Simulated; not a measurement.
# Li3LaBi2, a composed functional: a self-consistent calculation at fixed positions

Program: an electronic-structure code (development build), plane waves with its own PAW datasets. The cell is a known structure type with other elements put in, then strained and with its atoms displaced. It was generated, and needn't be a real material.

## Input

Lengths are in Å, energies in eV and positions fractional. Keys for the starting density, mixing and convergence are left out.

```yaml
crystal:
  lattice:
    - [2.303263, 3.938771, -0.047152]
    - [-2.279422, 3.925006, -0.016143]
    - [-0.049205, -0.057986, 7.282607]
  atoms:
    - { symbol: Li, position: [0.31372, 0.310274, 0.647559] }
    - { symbol: Li, position: [0.659496, 0.707128, 0.374474] }
    - { symbol: Li, position: [0.023339, 0.01998, 0.519936] }
    - { symbol: La, position: [0.993114, 0.011438, 0.001047] }
    - { symbol: Bi, position: [0.35875, 0.317685, 0.231139] }
    - { symbol: Bi, position: [0.65427, 0.664076, 0.762426] }
kpoints:
  mp_grid: { grid: [5, 5, 3], shift: [0.5, 0.0, 0.0] }
magnetization:
  spin_polarized: false
scf:
  occupations: { method: fermi_dirac, width: 0.0569 }
  lower_state_search: "off"
hamiltonian:
  pseudopotentials: { kind: paw }
  xc: { exchange: { rpbe: 0.34, slater: 0.66 }, correlation: lda }
basis:
  ecutwfc: 420
```

## Result

- Free energy: -31236.3793 eV per cell, -5206.0632 eV per atom (its zero depends on the PAW datasets)
- Energy extrapolated to zero smearing: -31236.3792 eV per cell
- Valence electrons: 50
- k-points at the start of the run: 38
- Spin: not polarised

Electrons near each atom are the smooth valence density's integral over a sphere (radii in Å: Li 1.40, La 1.40, Bi 1.40). The spheres may overlap, only waves up to 11 Å⁻¹ are summed, and the values aren't ionic charges.

| Atom | Electrons |
|---|---|
| Li 1 | 2.82 |
| Li 2 | 2.80 |
| Li 3 | 2.57 |
| La 4 | 8.32 |
| Bi 5 | 13.13 |
| Bi 6 | 13.16 |

Long-wave Fourier components of the smooth valence density, as its integral over the cell times exp(-iG·r), in electrons:

| h k l | d, Å | Re | Im |
|---|---|---|---|
| 0 0 1 | 7.281 | 5.51 | 0.55 |
| 1 0 0 | 3.969 | -6.30 | 0.29 |
| 0 1 0 | 3.949 | -2.88 | -1.16 |
| 1 1 0 | 3.932 | -3.89 | -0.99 |
| 0 0 2 | 3.641 | -12.1 | -1.27 |
| 1 0 -1 | 3.514 | 15.3 | -0.77 |
| 1 1 -1 | 3.483 | -10.3 | 0.65 |
| 0 1 1 | 3.477 | -10.2 | -1.69 |
| 0 1 -1 | 3.466 | 16.3 | 0.22 |
| 1 0 1 | 3.457 | -8.67 | 1.11 |
| 1 1 1 | 3.437 | 18.3 | 1.19 |
| 1 0 -2 | 2.710 | 18.7 | 0.24 |
| 1 1 -2 | 2.693 | 6.28 | -0.54 |
| 0 1 2 | 2.682 | 5.63 | 0.06 |

This state isn't known to be the ground state.
